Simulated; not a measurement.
# Ni2Na4O4, PBE: a self-consistent calculation at fixed positions

Program: an electronic-structure code (development build), plane waves with its own PAW datasets. The cell matches entry 1528248 of the Crystallography Open Database, at 1.039 times its volume per atom.

## Input

Lengths are in Å, energies in eV and positions fractional. Keys for the starting density, mixing and convergence are left out.

```yaml
crystal:
  lattice:
    - [1.42796118, 5.13458382, 0.0]
    - [1.42796118, -5.13458382, 0.0]
    - [0.0, 0.0, -8.38547417]
  atoms:
    - { symbol: Ni, position: [0.1219, 0.8781, 0.0] }
    - { symbol: Ni, position: [0.8781, 0.1219, 0.5] }
    - { symbol: Na, position: [0.3944, 0.6056, 0.1526] }
    - { symbol: Na, position: [0.6056, 0.3944, 0.6526] }
    - { symbol: Na, position: [0.1479, 0.8521, 0.3306] }
    - { symbol: Na, position: [0.8521, 0.1479, 0.8306] }
    - { symbol: O, position: [0.4799, 0.5201, 0.4099] }
    - { symbol: O, position: [0.5201, 0.4799, 0.9099] }
    - { symbol: O, position: [0.2795, 0.7205, 0.5922] }
    - { symbol: O, position: [0.7205, 0.2795, 0.0922] }
kpoints:
  mp_grid: { grid: [6, 6, 2], shift: [0.5, 0.5, 0.0] }
magnetization:
  spin_polarized: true
scf:
  occupations: { method: fermi_dirac }
hamiltonian:
  pseudopotentials: { kind: paw }
  xc: pbe
basis:
  ecutwfc: 420
```

## Result

- Free energy: -19896.7758 eV per cell, -1989.6776 eV per atom (its zero depends on the PAW datasets)
- Energy extrapolated to zero smearing: -19896.7678 eV per cell
- Valence electrons: 96
- k-points at the start of the run: 24
- Spin: collinear, with every site's spin moment under 0.01 μB

Electrons near each atom are the smooth valence density's integral over a sphere (radii in Å: Ni 1.38, Na 1.40, O 0.95). The spheres may overlap, only waves up to 11 Å⁻¹ are summed, and the values aren't ionic charges.

| Atom | Electrons |
|---|---|
| Ni 1 | 18.28 |
| Ni 2 | 18.28 |
| Na 3 | 8.47 |
| Na 4 | 8.47 |
| Na 5 | 8.41 |
| Na 6 | 8.41 |
| O 7 | 5.64 |
| O 8 | 5.64 |
| O 9 | 5.64 |
| O 10 | 5.64 |

Long-wave Fourier components of the smooth valence density, as its integral over the cell times exp(-iG·r), in electrons:

| h k l | d, Å | Re | Im |
|---|---|---|---|
| 1 -1 0 | 5.135 | 1.01 | 0.00 |
| 1 -1 1 | 4.379 | -1.37 | -21.0 |
| 1 -1 -1 | 4.379 | 1.37 | -21.0 |
| 0 0 2 | 4.193 | 26.3 | -1.49 |
| 1 -1 2 | 3.248 | 2.38 | 9.92 |
| 1 -1 -2 | 3.248 | 2.38 | -9.92 |
| 0 1 0 | 2.752 | 6.29 | 0.00 |
| 1 0 0 | 2.752 | 6.29 | 0.00 |
| 0 1 1 | 2.614 | 11.2 | 9.58 |
| 0 1 -1 | 2.614 | -11.2 | 9.58 |
| 1 0 1 | 2.614 | -11.2 | -9.58 |
| 1 0 -1 | 2.614 | 11.2 | -9.58 |
| 2 -2 0 | 2.567 | -33.3 | 0.00 |
| 1 -1 3 | 2.455 | 2.88 | -46.3 |

This state isn't known to be the ground state.
